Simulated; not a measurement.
# ZrCs2F6, PBE: a self-consistent calculation at fixed positions

Program: an electronic-structure code (development build), plane waves with its own PAW datasets. The cell is a known structure type with other elements put in, at an estimated volume. It was generated, and needn't be a real material.

## Input

Lengths are in Å, energies in eV and positions fractional. Keys for the starting density, mixing and convergence are left out.

```yaml
crystal:
  lattice:
    - [0.0, 4.480917, 4.480917]
    - [4.480917, 0.0, 4.480917]
    - [4.480917, 4.480917, 0.0]
  atoms:
    - { symbol: Zr, position: [0.0, 0.0, 0.0] }
    - { symbol: Cs, position: [0.25, 0.25, 0.25] }
    - { symbol: Cs, position: [0.75, 0.75, 0.75] }
    - { symbol: F, position: [0.765, 0.235, 0.235] }
    - { symbol: F, position: [0.235, 0.765, 0.235] }
    - { symbol: F, position: [0.235, 0.765, 0.765] }
    - { symbol: F, position: [0.765, 0.235, 0.765] }
    - { symbol: F, position: [0.235, 0.235, 0.765] }
    - { symbol: F, position: [0.765, 0.765, 0.235] }
kpoints:
  mp_grid: { grid: [4, 4, 4], shift: [0.0, 0.0, 0.0] }
magnetization:
  spin_polarized: false
scf:
  occupations: { method: fermi_dirac }
  lower_state_search: "off"
hamiltonian:
  pseudopotentials: { kind: paw }
  xc: pbe
basis:
  ecutwfc: 420
```

## Result

- Free energy: -20388.8652 eV per cell, -2265.4295 eV per atom (its zero depends on the PAW datasets)
- Energy extrapolated to zero smearing: -20388.8652 eV per cell
- Valence electrons: 72
- k-points at the start of the run: 8
- Spin: not polarised

Electrons near each atom are the smooth valence density's integral over a sphere (radii in Å: Zr 1.40, Cs 1.40, F 0.96). The spheres may overlap, only waves up to 11 Å⁻¹ are summed, and the values aren't ionic charges.

| Atom | Electrons |
|---|---|
| Zr 1 | 10.08 |
| Cs 2 | 6.71 |
| Cs 3 | 6.71 |
| F 4 | 6.68 |
| F 5 | 6.68 |
| F 6 | 6.68 |
| F 7 | 6.68 |
| F 8 | 6.68 |
| F 9 | 6.68 |

Long-wave Fourier components of the smooth valence density, as the integral over the cell of the density times exp(-iG·r), in electrons:

| h k l | d, Å | Re | Im |
|---|---|---|---|
| 0 1 0 | 5.174 | 12.4 | 0.00 |
| 1 0 0 | 5.174 | 12.4 | 0.00 |
| 1 1 1 | 5.174 | 12.4 | 0.00 |
| 0 0 1 | 5.174 | 12.4 | 0.00 |
| 0 1 1 | 4.481 | 10.5 | 0.00 |
| 1 0 1 | 4.481 | 10.5 | 0.00 |
| 1 1 0 | 4.481 | 10.5 | 0.00 |
| 1 2 1 | 3.168 | 1.90 | 0.00 |
| 1 -1 0 | 3.168 | 1.90 | 0.00 |
| 2 1 1 | 3.168 | 1.90 | 0.00 |
| 0 1 -1 | 3.168 | 1.90 | 0.00 |
| 1 0 -1 | 3.168 | 1.90 | 0.00 |
| 1 1 2 | 3.168 | 1.90 | 0.00 |
| 1 -1 1 | 2.702 | 4.18 | 0.00 |

This state isn't known to be the ground state.
